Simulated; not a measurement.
# Cr3S4Li, r2SCAN: a self-consistent calculation at fixed positions

Program: an electronic-structure code (development build), plane waves with its own PAW datasets. The cell is a stack of two films. It was generated, and needn't be a real material.

## Input

Lengths are in Å, energies in eV and positions fractional. Keys for the starting density, mixing and convergence are left out.

```yaml
crystal:
  lattice:
    - [3.573693, 0.065439, -0.040963]
    - [-0.22744, 6.098191, 0.094295]
    - [-0.078641, 0.100293, 6.954793]
  atoms:
    - { symbol: Cr, position: [0.52589, 0.430473, 0.210069], spin: 3.0 }
    - { symbol: S, position: [0.04951, 0.677582, 0.352957], spin: 0.0 }
    - { symbol: S, position: [0.001803, 0.219107, 0.072939], spin: 0.0 }
    - { symbol: Li, position: [0.481097, 0.951102, 0.218288], spin: 0.0 }
    - { symbol: Cr, position: [0.243835, 0.401361, 0.567103], spin: -3.0 }
    - { symbol: Cr, position: [0.27522, 0.857112, 0.588297], spin: 3.0 }
    - { symbol: S, position: [0.241819, 0.186717, 0.887899], spin: 0.0 }
    - { symbol: S, position: [0.703484, 0.65308, 0.734024], spin: 0.0 }
kpoints:
  mp_grid: { grid: [5, 3, 3], shift: [0.0, 0.5, 0.5] }
magnetization:
  spin_polarized: true
scf:
  occupations: { method: fermi_dirac }
hamiltonian:
  pseudopotentials: { kind: paw }
  xc: r2scan
basis:
  ecutwfc: 500
```

## Result

- Free energy: -13974.6418 eV per cell, -1746.8302 eV per atom (its zero depends on the PAW datasets)
- Energy extrapolated to zero smearing: -13974.5904 eV per cell
- Valence electrons: 69
- k-points at the start of the run: 23
- Spin: collinear
- Total spin moment of the cell: about 3.5 μB

Electrons near each atom are the smooth valence density's integral over a sphere (radii in Å: Cr 1.40, S 1.32, Li 1.40). The spheres may overlap, only waves up to 11 Å⁻¹ are summed, and the values aren't ionic charges. The spin moments are the program's own, from other spheres that don't overlap.

| Atom | Electrons | Spin moment, μB |
|---|---|---|
| Cr 1 | 13.14 | 3.34 |
| S 2 | 5.66 | -0.03 |
| S 3 | 6.47 | -0.02 |
| Li 4 | 2.70 | 0.01 |
| Cr 5 | 13.11 | -3.23 |
| Cr 6 | 13.43 | 2.90 |
| S 7 | 6.34 | 0.00 |
| S 8 | 5.44 | -0.06 |

Long-wave Fourier components of the smooth valence density, as its integral over the cell times exp(-iG·r), in electrons:

| h k l | d, Å | Re | Im |
|---|---|---|---|
| 0 0 1 | 6.951 | -14.0 | -0.86 |
| 0 1 0 | 6.099 | -13.5 | -2.82 |
| 0 1 1 | 4.654 | -2.22 | -4.29 |
| 0 1 -1 | 4.518 | 9.49 | -19.4 |
| 1 0 0 | 3.573 | -7.71 | -20.4 |
| 0 0 2 | 3.475 | -1.07 | -19.1 |
| 1 0 -1 | 3.207 | -9.19 | 9.27 |
| 1 0 1 | 3.150 | 7.92 | 21.6 |
| 1 -1 0 | 3.108 | 6.94 | -2.88 |
| 0 1 2 | 3.059 | 5.01 | 1.54 |
| 1 1 0 | 3.058 | 4.11 | -0.86 |
| 0 2 0 | 3.050 | 1.43 | 18.8 |
| 0 1 -2 | 2.982 | 6.26 | -5.75 |
| 1 -1 -1 | 2.874 | 11.3 | 1.00 |

This state isn't known to be the ground state.
